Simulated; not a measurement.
# YbPt, PBE: a self-consistent calculation at fixed positions

Program: an electronic-structure code (development build), plane waves with its own PAW datasets. The cell is a known structure type with other elements put in, then strained and with its atoms displaced. It was generated, and needn't be a real material.

## Input

Lengths are in Å, energies in eV and positions fractional. Keys for the starting density, mixing and convergence are left out.

```yaml
crystal:
  lattice:
    - [0.107524, 2.531757, 2.652859]
    - [2.641464, 0.04081, 2.719573]
    - [2.694546, 2.651554, -0.012273]
  atoms:
    - { symbol: Yb, position: [0.040998, 0.043272, 0.928582] }
    - { symbol: Pt, position: [0.472448, 0.532353, 0.514912] }
kpoints:
  mp_grid: { grid: [6, 6, 6], shift: [0.0, 0.0, 0.5] }
magnetization:
  spin_polarized: false
scf:
  occupations: { method: fermi_dirac }
  lower_state_search: "off"
hamiltonian:
  pseudopotentials: { kind: paw }
  xc: pbe
basis:
  ecutwfc: 420
```

## Result

- Free energy: -26318.2012 eV per cell, -13159.1006 eV per atom (its zero depends on the PAW datasets)
- Energy extrapolated to zero smearing: -26318.1488 eV per cell
- Valence electrons: 42
- k-points at the start of the run: 108
- Spin: not polarised

Electrons near each atom are the smooth valence density's integral over a sphere (radii in Å: Yb 1.40, Pt 1.40). The spheres may overlap, only waves up to 11 Å⁻¹ are summed, and the values aren't ionic charges.

| Atom | Electrons |
|---|---|
| Yb 1 | 22.70 |
| Pt 2 | 17.42 |

Long-wave Fourier components of the smooth valence density, as the integral over the cell of the density times exp(-iG·r), in electrons:

| h k l | d, Å | Re | Im |
|---|---|---|---|
| 0 0 1 | 3.103 | 3.92 | 8.37 |
| 1 1 1 | 3.083 | 5.54 | 0.04 |
| 0 1 0 | 3.015 | 5.15 | -2.22 |
| 1 0 0 | 2.916 | 5.19 | -5.97 |
| 1 1 0 | 2.691 | 23.0 | -8.03 |
| 0 1 1 | 2.610 | 23.8 | -0.13 |
| 1 0 1 | 2.567 | 23.7 | 3.54 |
| 1 2 1 | 1.894 | 15.9 | -5.70 |
| 1 1 2 | 1.890 | 16.0 | 2.73 |
| 0 1 -1 | 1.887 | 14.0 | -7.92 |
| 1 0 -1 | 1.853 | 13.6 | -5.56 |
| 2 1 1 | 1.829 | 15.4 | -3.27 |
| 1 -1 0 | 1.776 | 15.0 | 2.01 |
| 1 2 0 | 1.625 | 2.32 | -5.53 |

This state isn't known to be the ground state.
